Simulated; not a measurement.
# F12Sb2Mn, PBE: a self-consistent calculation at fixed positions

Program: an electronic-structure code (development build), plane waves with its own PAW datasets. The cell is strained, with displaced atoms. It was generated, and needn't be a real material.

## Input

Lengths are in Å, energies in eV and positions fractional. Keys for the starting density, mixing and convergence are left out.

```yaml
crystal:
  lattice:
    - [5.048819, 0.010665, 0.016836]
    - [2.507536, 4.809615, 0.017884]
    - [0.15867, 2.646844, 8.283024]
  atoms:
    - { symbol: F, position: [0.962123, 0.213547, 0.558495] }
    - { symbol: F, position: [0.053817, 0.747792, 0.437567] }
    - { symbol: F, position: [0.968326, 0.214292, 0.864343] }
    - { symbol: F, position: [0.017028, 0.750385, 0.154092] }
    - { symbol: Sb, position: [0.252073, 0.982629, 0.754341] }
    - { symbol: Sb, position: [0.767697, 0.002606, 0.213561] }
    - { symbol: F, position: [0.515546, 0.76777, 0.933541] }
    - { symbol: F, position: [0.490375, 0.207357, 0.05201] }
    - { symbol: Mn, position: [0.484333, 0.526685, 0.499944] }
    - { symbol: F, position: [0.476483, 0.7924, 0.62267] }
    - { symbol: F, position: [0.543777, 0.224975, 0.383085] }
    - { symbol: F, position: [0.014608, 0.753556, 0.801305] }
    - { symbol: F, position: [0.947679, 0.216836, 0.219186] }
    - { symbol: F, position: [0.401846, 0.221228, 0.699717] }
    - { symbol: F, position: [0.577019, 0.781017, 0.308367] }
kpoints:
  mp_grid: { grid: [4, 4, 2], shift: [0.5, 0.5, 0.0] }
magnetization:
  spin_polarized: false
scf:
  occupations: { method: fermi_dirac }
  lower_state_search: "off"
hamiltonian:
  pseudopotentials: { kind: paw }
  xc: pbe
basis:
  ecutwfc: 420
```

## Result

- Free energy: -26560.8411 eV per cell, -1770.7227 eV per atom (its zero depends on the PAW datasets)
- Energy extrapolated to zero smearing: -26560.7066 eV per cell
- Valence electrons: 129
- k-points at the start of the run: 16
- Spin: not polarised

Electrons near each atom are the smooth valence density's integral over a sphere (radii in Å: F 0.96, Sb 1.40, Mn 1.40). The spheres may overlap, only waves up to 11 Å⁻¹ are summed, and the values aren't ionic charges.

| Atom | Electrons |
|---|---|
| F 1 | 6.74 |
| F 2 | 6.73 |
| F 3 | 6.75 |
| F 4 | 7.01 |
| Sb 5 | 15.03 |
| Sb 6 | 15.79 |
| F 7 | 6.79 |
| F 8 | 6.84 |
| Mn 9 | 14.44 |
| F 10 | 6.85 |
| F 11 | 6.70 |
| F 12 | 6.66 |
| F 13 | 6.79 |
| F 14 | 6.87 |
| F 15 | 6.79 |

Long-wave Fourier components of the smooth valence density, as the integral over the cell of the density times exp(-iG·r), in electrons:

| h k l | d, Å | Re | Im |
|---|---|---|---|
| 0 0 1 | 8.277 | -13.2 | 0.41 |
| 0 1 1 | 4.651 | 14.2 | -0.97 |
| 0 1 0 | 4.574 | 21.6 | 3.54 |
| 1 0 0 | 4.435 | -9.63 | 0.44 |
| 1 1 0 | 4.403 | 14.9 | 0.19 |
| 1 1 1 | 4.190 | 14.0 | 0.92 |
| 0 0 2 | 4.139 | -12.6 | -0.61 |
| 1 0 -1 | 4.136 | -15.4 | 6.17 |
| 1 0 1 | 3.717 | 38.5 | 1.93 |
| 0 1 2 | 3.680 | -36.7 | -5.31 |
| 1 1 -1 | 3.642 | -38.4 | 5.78 |
| 0 1 -1 | 3.567 | 13.2 | -2.48 |
| 1 1 2 | 3.306 | 15.9 | 1.71 |
| 1 0 -2 | 3.239 | -16.9 | -0.80 |

This state isn't known to be the ground state. Spin polarisation was switched off, and a magnetic state may lie much lower.
